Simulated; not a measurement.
# Cd2, a composed functional: a self-consistent calculation at fixed positions

Program: an electronic-structure code (development build), plane waves with its own PAW datasets. The cell is a known structure type with other elements put in, at an estimated volume. It was generated, and needn't be a real material.

## Input

Lengths are in Å, energies in eV and positions fractional. Keys for the starting density, mixing and convergence are left out.

```yaml
crystal:
  lattice:
    - [3.224595, 0.0, 0.0]
    - [-1.612298, 2.792585, 0.0]
    - [0.0, 0.0, 5.157676]
  atoms:
    - { symbol: Cd, position: [0.3333, 0.6667, 0.25] }
    - { symbol: Cd, position: [0.6666, 0.3333, 0.75] }
kpoints:
  mp_grid: { grid: [4, 4, 2], shift: [0, 0, 0] }
magnetization:
  spin_polarized: false
scf:
  occupations: { method: fermi_dirac }
hamiltonian:
  pseudopotentials: { kind: paw }
  xc:
    exchange: pbe
    correlation: pbe
    exx: { coeff: 0.482, omega: 0.327 }
basis:
  ecutwfc: 420
```

## Result

The hybrid ran on the mesh above. Its free energy and density were then corrected to a 6×6×4 mesh, by adding the change that a PBE run showed between the two meshes.

- Free energy: -16523.0132 eV per cell, -8261.5066 eV per atom (its zero depends on the PAW datasets)
- Valence electrons: 40
- k-points at the start of the run: 14
- Spin: not polarised

Electrons near each atom are the smooth valence density's integral over a sphere (radii in Å: Cd 1.40). The spheres may overlap, only waves up to 11 Å⁻¹ are summed, and the values aren't ionic charges.

| Atom | Electrons |
|---|---|
| Cd 1 | 18.65 |
| Cd 2 | 18.65 |

Long-wave Fourier components of the smooth valence density, as its integral over the cell times exp(-iG·r), in electrons:

| h k l | d, Å | Re | Im |
|---|---|---|---|
| 0 1 0 | 2.793 | -12.8 | 0.00 |
| 1 0 0 | 2.793 | -12.8 | 0.00 |
| 1 -1 0 | 2.793 | -12.8 | 0.00 |
| 0 0 2 | 2.579 | -23.8 | 0.00 |
| 0 1 1 | 2.456 | 19.9 | 0.00 |
| 0 1 -1 | 2.456 | -19.9 | 0.00 |
| 1 0 1 | 2.456 | -19.9 | -0.01 |
| 1 0 -1 | 2.456 | 19.9 | 0.01 |
| 1 -1 1 | 2.456 | 19.9 | 0.01 |
| 1 -1 -1 | 2.456 | -19.9 | -0.01 |
| 0 1 2 | 1.895 | 8.69 | 0.00 |
| 0 1 -2 | 1.895 | 8.69 | 0.00 |
| 1 0 2 | 1.895 | 8.69 | 0.00 |
| 1 0 -2 | 1.895 | 8.69 | 0.00 |

This state isn't known to be the ground state.
